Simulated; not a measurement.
# As4Ru2, PBE: a self-consistent calculation at fixed positions

Program: an electronic-structure code (development build), plane waves with its own PAW datasets. The cell is a known structure type with other elements put in, then strained and with its atoms displaced. It was generated, and needn't be a real material.

## Input

Lengths are in Å, energies in eV and positions fractional. Keys for the starting density, mixing and convergence are left out.

```yaml
crystal:
  lattice:
    - [3.698233, -5.1e-05, 0.004018]
    - [-5.1e-05, 3.68022, 0.015143]
    - [0.008229, 0.031015, 7.520966]
  atoms:
    - { symbol: As, position: [0.004294, 0.49083, 0.327022] }
    - { symbol: As, position: [0.4977, 0.004141, 0.666998] }
    - { symbol: As, position: [0.000888, 0.006591, 0.001019] }
    - { symbol: As, position: [0.505759, 0.504903, 0.998862] }
    - { symbol: Ru, position: [0.997383, 0.496332, 0.73446] }
    - { symbol: Ru, position: [0.490533, 0.010656, 0.265968] }
kpoints:
  mp_grid: { grid: [5, 5, 3], shift: [0.0, 0.0, 0.5] }
magnetization:
  spin_polarized: false
scf:
  occupations: { method: fermi_dirac }
  lower_state_search: "off"
hamiltonian:
  pseudopotentials: { kind: paw }
  xc: pbe
basis:
  ecutwfc: 420
```

## Result

- Free energy: -31179.4753 eV per cell, -5196.5792 eV per atom (its zero depends on the PAW datasets)
- Energy extrapolated to zero smearing: -31179.4006 eV per cell
- Valence electrons: 92
- k-points at the start of the run: 38
- Spin: not polarised

Electrons near each atom are the smooth valence density's integral over a sphere (radii in Å: As 1.40, Ru 1.40). The spheres may overlap, only waves up to 11 Å⁻¹ are summed, and the values aren't ionic charges.

| Atom | Electrons |
|---|---|
| As 1 | 14.02 |
| As 2 | 14.00 |
| As 3 | 14.26 |
| As 4 | 14.26 |
| Ru 5 | 15.10 |
| Ru 6 | 15.12 |

Long-wave Fourier components of the smooth valence density, as its integral over the cell times exp(-iG·r), in electrons:

| h k l | d, Å | Re | Im |
|---|---|---|---|
| 0 0 1 | 7.521 | 11.4 | -0.24 |
| 0 0 2 | 3.760 | -12.0 | -0.38 |
| 1 0 0 | 3.698 | 0.02 | -0.62 |
| 0 1 0 | 3.680 | -0.01 | -2.10 |
| 1 0 1 | 3.322 | -0.55 | 2.74 |
| 0 1 1 | 3.316 | -1.16 | -2.04 |
| 1 0 -1 | 3.316 | 1.32 | -1.57 |
| 0 1 -1 | 3.295 | 0.39 | 2.82 |
| 0 1 2 | 2.641 | 0.89 | -11.3 |
| 1 0 2 | 2.640 | -0.38 | 12.8 |
| 1 0 -2 | 2.634 | -0.81 | -11.1 |
| 0 1 -2 | 2.619 | 0.30 | 13.5 |
| 1 -1 0 | 2.609 | -16.5 | -0.34 |
| 1 1 0 | 2.609 | -16.6 | -1.48 |

This state isn't known to be the ground state.
